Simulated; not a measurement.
# Lu4Co8, r2SCAN: a self-consistent calculation at fixed positions

Program: an electronic-structure code (development build), plane waves with its own PAW datasets. The cell is a slab in vacuum. It was generated, and needn't be a real material.

## Input

Lengths are in Å, energies in eV and positions fractional. Keys for the starting density, mixing and convergence are left out.

```yaml
crystal:
  lattice:
    - [5.056816, 0.0, 0.0]
    - [-2.517177, -4.374185, 0.0]
    - [0.0, 0.0, 15.474236]
  atoms:
    - { symbol: Lu, position: [0.182248, 0.818456, 0.148941] }
    - { symbol: Lu, position: [0.536807, 0.499584, 0.415097] }
    - { symbol: Lu, position: [0.531595, 0.485978, 0.214874] }
    - { symbol: Lu, position: [0.88339, 0.176986, 0.481844] }
    - { symbol: Co, position: [0.692922, 0.814713, 0.05261] }
    - { symbol: Co, position: [0.045427, 0.508154, 0.317247] }
    - { symbol: Co, position: [0.873785, 0.159291, 0.184135] }
    - { symbol: Co, position: [0.189852, 0.829882, 0.449444] }
    - { symbol: Co, position: [0.190613, 0.327265, 0.051492] }
    - { symbol: Co, position: [0.533513, 0.999238, 0.313126] }
    - { symbol: Co, position: [0.692181, 0.316056, 0.050199] }
    - { symbol: Co, position: [0.026797, 0.988684, 0.310274] }
kpoints:
  mp_grid: { grid: [4, 4, 1], shift: [0.5, 0.0, 0.0] }
magnetization:
  spin_polarized: false
scf:
  occupations: { method: fermi_dirac }
  lower_state_search: "off"
hamiltonian:
  pseudopotentials: { kind: paw }
  xc: r2scan
basis:
  ecutwfc: 500
```

## Result

- Free energy: -100020.5585 eV per cell, -8335.0465 eV per atom (its zero depends on the PAW datasets)
- Energy extrapolated to zero smearing: -100020.1983 eV per cell
- Valence electrons: 236
- k-points at the start of the run: 8
- Spin: not polarised

Electrons near each atom are the smooth valence density's integral over a sphere (radii in Å: Lu 1.40, Co 1.39). The spheres may overlap, only waves up to 11 Å⁻¹ are summed, and the values aren't ionic charges.

| Atom | Electrons |
|---|---|
| Lu 1 | 22.94 |
| Lu 2 | 22.95 |
| Lu 3 | 22.98 |
| Lu 4 | 22.85 |
| Co 5 | 16.54 |
| Co 6 | 16.82 |
| Co 7 | 16.84 |
| Co 8 | 16.54 |
| Co 9 | 16.53 |
| Co 10 | 16.80 |
| Co 11 | 16.51 |
| Co 12 | 16.84 |

Long-wave Fourier components of the smooth valence density, as the integral over the cell of the density times exp(-iG·r), in electrons:

| h k l | d, Å | Re | Im |
|---|---|---|---|
| 0 0 1 | 15.474 | -6.56 | -142 |
| 0 0 2 | 7.737 | 12.8 | -3.20 |
| 0 0 3 | 5.158 | -8.18 | -47.5 |
| 1 0 0 | 4.383 | 8.50 | 10.6 |
| 0 1 0 | 4.374 | -0.64 | -11.8 |
| 1 -1 0 | 4.373 | 3.35 | 10.4 |
| 1 0 1 | 4.217 | -9.06 | 2.46 |
| 1 0 -1 | 4.217 | -7.91 | 5.39 |
| 0 1 1 | 4.209 | -4.40 | -0.19 |
| 0 1 -1 | 4.209 | -7.35 | -2.70 |
| 1 -1 1 | 4.208 | 5.30 | -2.39 |
| 1 -1 -1 | 4.208 | 9.61 | 1.93 |
| 0 0 4 | 3.869 | 16.5 | -3.87 |
| 1 0 2 | 3.813 | 7.44 | 7.78 |

This state isn't known to be the ground state. Spin polarisation was switched off, and a magnetic state may lie much lower.
